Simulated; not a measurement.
# Cs2Cr2Cl6, a composed functional: a self-consistent calculation at fixed positions

Program: an electronic-structure code (development build), plane waves with its own PAW datasets. The cell is strained, with displaced atoms. It was generated, and needn't be a real material.

## Input

Lengths are in Å, energies in eV and positions fractional. Keys for the starting density, mixing and convergence are left out.

```yaml
crystal:
  lattice:
    - [3.525557, 6.132846, 0.003938]
    - [-3.566973, 6.156758, -0.046003]
    - [0.042838, -0.020832, 6.065165]
  atoms:
    - { symbol: Cs, position: [0.354144, 0.288548, 0.708477] }
    - { symbol: Cs, position: [0.650967, 0.696433, 0.253062] }
    - { symbol: Cr, position: [0.004036, 0.997102, 0.012789] }
    - { symbol: Cr, position: [0.05823, 0.001948, 0.472451] }
    - { symbol: Cl, position: [0.221622, 0.701126, 0.33344] }
    - { symbol: Cl, position: [0.390363, 0.764225, 0.809214] }
    - { symbol: Cl, position: [0.1145, 0.166656, 0.282731] }
    - { symbol: Cl, position: [0.863574, 0.275786, 0.754398] }
    - { symbol: Cl, position: [0.678278, 0.166527, 0.299073] }
    - { symbol: Cl, position: [0.876426, 0.81361, 0.737278] }
kpoints:
  mp_grid: { grid: [3, 3, 3], shift: [0.5, 0.5, 0.5] }
magnetization:
  spin_polarized: false
scf:
  occupations: { method: cold, width: 0.0103 }
  lower_state_search: "off"
hamiltonian:
  pseudopotentials: { kind: paw }
  xc: { exchange: r2scan, correlation: pbesol }
basis:
  ecutwfc: 500
```

## Result

- Free energy: -24694.0428 eV per cell, -2469.4043 eV per atom (its zero depends on the PAW datasets)
- Energy extrapolated to zero smearing: -24694.0428 eV per cell
- Valence electrons: 88
- k-points at the start of the run: 14
- Spin: not polarised

Electrons near each atom are the smooth valence density's integral over a sphere (radii in Å: Cs 1.40, Cr 1.40, Cl 1.28). The spheres may overlap, only waves up to 11 Å⁻¹ are summed, and the values aren't ionic charges.

| Atom | Electrons |
|---|---|
| Cs 1 | 6.70 |
| Cs 2 | 6.71 |
| Cr 3 | 13.06 |
| Cr 4 | 14.37 |
| Cl 5 | 6.47 |
| Cl 6 | 6.24 |
| Cl 7 | 6.81 |
| Cl 8 | 6.32 |
| Cl 9 | 6.26 |
| Cl 10 | 6.25 |

Long-wave Fourier components of the smooth valence density, as its integral over the cell times exp(-iG·r), in electrons:

| h k l | d, Å | Re | Im |
|---|---|---|---|
| 0 1 0 | 6.160 | 27.2 | 0.93 |
| 1 1 0 | 6.145 | 28.6 | -7.00 |
| 1 0 0 | 6.125 | 22.5 | -4.05 |
| 0 0 1 | 6.065 | -5.81 | -2.40 |
| 0 1 -1 | 4.356 | -0.95 | 7.08 |
| 1 1 -1 | 4.331 | 4.51 | 4.04 |
| 1 0 1 | 4.329 | -0.74 | 3.20 |
| 1 1 1 | 4.302 | -4.16 | -5.01 |
| 1 0 -1 | 4.291 | -0.24 | 6.89 |
| 0 1 1 | 4.288 | 0.79 | -1.72 |
| 1 2 0 | 3.558 | 20.1 | -1.98 |
| 1 -1 0 | 3.546 | 20.2 | 1.52 |
| 2 1 0 | 3.537 | 16.8 | -9.74 |
| 1 2 -1 | 3.086 | 4.07 | 7.24 |

This state isn't known to be the ground state.
